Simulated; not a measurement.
# Cu2SrS2, r2SCANh: a self-consistent calculation at fixed positions

Program: an electronic-structure code (development build), plane waves with its own PAW datasets. The cell is a known structure type with other elements put in, then strained and with its atoms displaced. It was generated, and needn't be a real material.

## Input

Lengths are in Å, energies in eV and positions fractional. Keys for the starting density, mixing and convergence are left out.

```yaml
crystal:
  lattice:
    - [1.984778, 3.425138, -0.026142]
    - [-1.943972, 3.401578, -0.009975]
    - [-0.026766, -0.034522, 6.624613]
  atoms:
    - { symbol: Cu, position: [0.361767, 0.348953, 0.354389], spin: 1.0 }
    - { symbol: Cu, position: [0.745064, 0.694207, 0.626625], spin: 1.0 }
    - { symbol: Sr, position: [0.024068, 0.088125, 0.049536], spin: 0.0 }
    - { symbol: S, position: [0.374959, 0.269839, 0.767416], spin: 0.0 }
    - { symbol: S, position: [0.667735, 0.688357, 0.286939], spin: 0.0 }
kpoints:
  mp_grid: { grid: [3, 3, 2], shift: [0, 0, 0] }
magnetization:
  spin_polarized: true
scf:
  occupations: { method: fermi_dirac }
hamiltonian:
  pseudopotentials: { kind: paw }
  xc: r2scanh
basis:
  ecutwfc: 500
```

## Result

The hybrid ran on the mesh above. Its free energy and density were then corrected to a 5×5×3 mesh, by adding the change that an r2SCAN run showed between the two meshes.

- Free energy: -18631.6291 eV per cell, -3726.3258 eV per atom (its zero depends on the PAW datasets)
- Valence electrons: 60
- k-points at the start of the run: 10
- Spin: collinear, with every site's spin moment under 0.01 μB

Electrons near each atom are the smooth valence density's integral over a sphere (radii in Å: Cu 1.40, Sr 1.40, S 1.32). The spheres may overlap, only waves up to 11 Å⁻¹ are summed, and the values aren't ionic charges.

| Atom | Electrons |
|---|---|
| Cu 1 | 18.73 |
| Cu 2 | 18.72 |
| Sr 3 | 8.25 |
| S 4 | 5.52 |
| S 5 | 5.71 |

Long-wave Fourier components of the smooth valence density, as its integral over the cell times exp(-iG·r), in electrons:

| h k l | d, Å | Re | Im |
|---|---|---|---|
| 0 0 1 | 6.624 | -16.2 | -3.71 |
| 1 0 0 | 3.422 | -9.04 | 3.32 |
| 1 1 0 | 3.413 | -18.0 | 5.72 |
| 0 1 0 | 3.388 | -11.2 | -1.14 |
| 0 0 2 | 3.312 | -5.91 | -1.52 |
| 1 0 -1 | 3.056 | 26.0 | -10.1 |
| 1 1 -1 | 3.047 | 5.31 | 0.98 |
| 1 0 1 | 3.026 | -4.81 | 0.30 |
| 1 1 1 | 3.021 | 25.3 | -15.0 |
| 0 1 1 | 3.018 | -2.27 | -2.98 |
| 0 1 -1 | 3.014 | 27.6 | -8.26 |
| 1 0 -2 | 2.395 | -15.3 | 12.0 |
| 1 1 -2 | 2.389 | 23.0 | -11.8 |
| 0 1 2 | 2.370 | 26.1 | -3.55 |

This state isn't known to be the ground state.
